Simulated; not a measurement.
# Hg2F8Au2, a composed functional: a self-consistent calculation at fixed positions

Program: an electronic-structure code (development build), plane waves with its own PAW datasets. The cell is a known structure type with other elements put in, at an estimated volume. It was generated, and needn't be a real material.

## Input

Lengths are in Å, energies in eV and positions fractional. Keys for the starting density, mixing and convergence are left out.

```yaml
crystal:
  lattice:
    - [0.0, 5.735767, 0.0]
    - [5.735767, 0.0, 0.0]
    - [2.867884, 2.867884, -5.499097]
  atoms:
    - { symbol: Hg, position: [0.25, 0.25, 0.5] }
    - { symbol: Hg, position: [0.75, 0.75, 0.5] }
    - { symbol: F, position: [0.781, 0.281, 0.762] }
    - { symbol: F, position: [0.281, 0.457, 0.762] }
    - { symbol: F, position: [0.457, 0.957, 0.762] }
    - { symbol: F, position: [0.957, 0.781, 0.762] }
    - { symbol: F, position: [0.719, 0.543, 0.238] }
    - { symbol: F, position: [0.219, 0.719, 0.238] }
    - { symbol: F, position: [0.043, 0.219, 0.238] }
    - { symbol: F, position: [0.543, 0.043, 0.238] }
    - { symbol: Au, position: [0.5, 0.0, 0.0] }
    - { symbol: Au, position: [0.0, 0.5, 0.0] }
kpoints:
  mp_grid: { grid: [4, 4, 4], shift: [0.0, 0.0, 0.5] }
magnetization:
  spin_polarized: false
scf:
  occupations: { method: fermi_dirac }
  lower_state_search: "off"
hamiltonian:
  pseudopotentials: { kind: paw }
  xc: { exchange: { slater: 0.14, pbe: 0.86 }, correlation: lyp }
basis:
  ecutwfc: 420
```

## Result

- Free energy: -60091.3664 eV per cell, -5007.6139 eV per atom (its zero depends on the PAW datasets)
- Energy extrapolated to zero smearing: -60091.3065 eV per cell
- Valence electrons: 134
- k-points at the start of the run: 11
- Spin: not polarised

Electrons near each atom are the smooth valence density's integral over a sphere (radii in Å: Hg 1.40, F 0.96, Au 1.40). The spheres may overlap, only waves up to 11 Å⁻¹ are summed, and the values aren't ionic charges.

| Atom | Electrons |
|---|---|
| Hg 1 | 18.32 |
| Hg 2 | 18.32 |
| F 3 | 6.74 |
| F 4 | 6.74 |
| F 5 | 6.74 |
| F 6 | 6.74 |
| F 7 | 6.74 |
| F 8 | 6.74 |
| F 9 | 6.74 |
| F 10 | 6.74 |
| Au 11 | 18.79 |
| Au 12 | 18.79 |

Long-wave Fourier components of the smooth valence density, as its integral over the cell times exp(-iG·r), in electrons:

| h k l | d, Å | Re | Im |
|---|---|---|---|
| 0 0 1 | 5.499 | 1.79 | 0.00 |
| 1 1 1 | 4.056 | -11.4 | 0.00 |
| 1 -1 0 | 4.056 | -11.4 | 0.00 |
| 1 1 0 | 3.264 | -52.2 | 0.00 |
| 1 1 2 | 3.264 | -52.2 | 0.00 |
| 1 -1 1 | 3.264 | -52.2 | 0.00 |
| 1 -1 -1 | 3.264 | -52.2 | 0.00 |
| 0 2 1 | 2.868 | 27.1 | 0.00 |
| 2 0 1 | 2.868 | 27.1 | 0.00 |
| 0 0 2 | 2.749 | 3.77 | 0.00 |
| 0 2 0 | 2.543 | -3.36 | 0.00 |
| 0 2 2 | 2.543 | -3.36 | 0.00 |
| 2 0 0 | 2.543 | -3.36 | 0.00 |
| 2 0 2 | 2.543 | -3.36 | 0.00 |

This state isn't known to be the ground state.
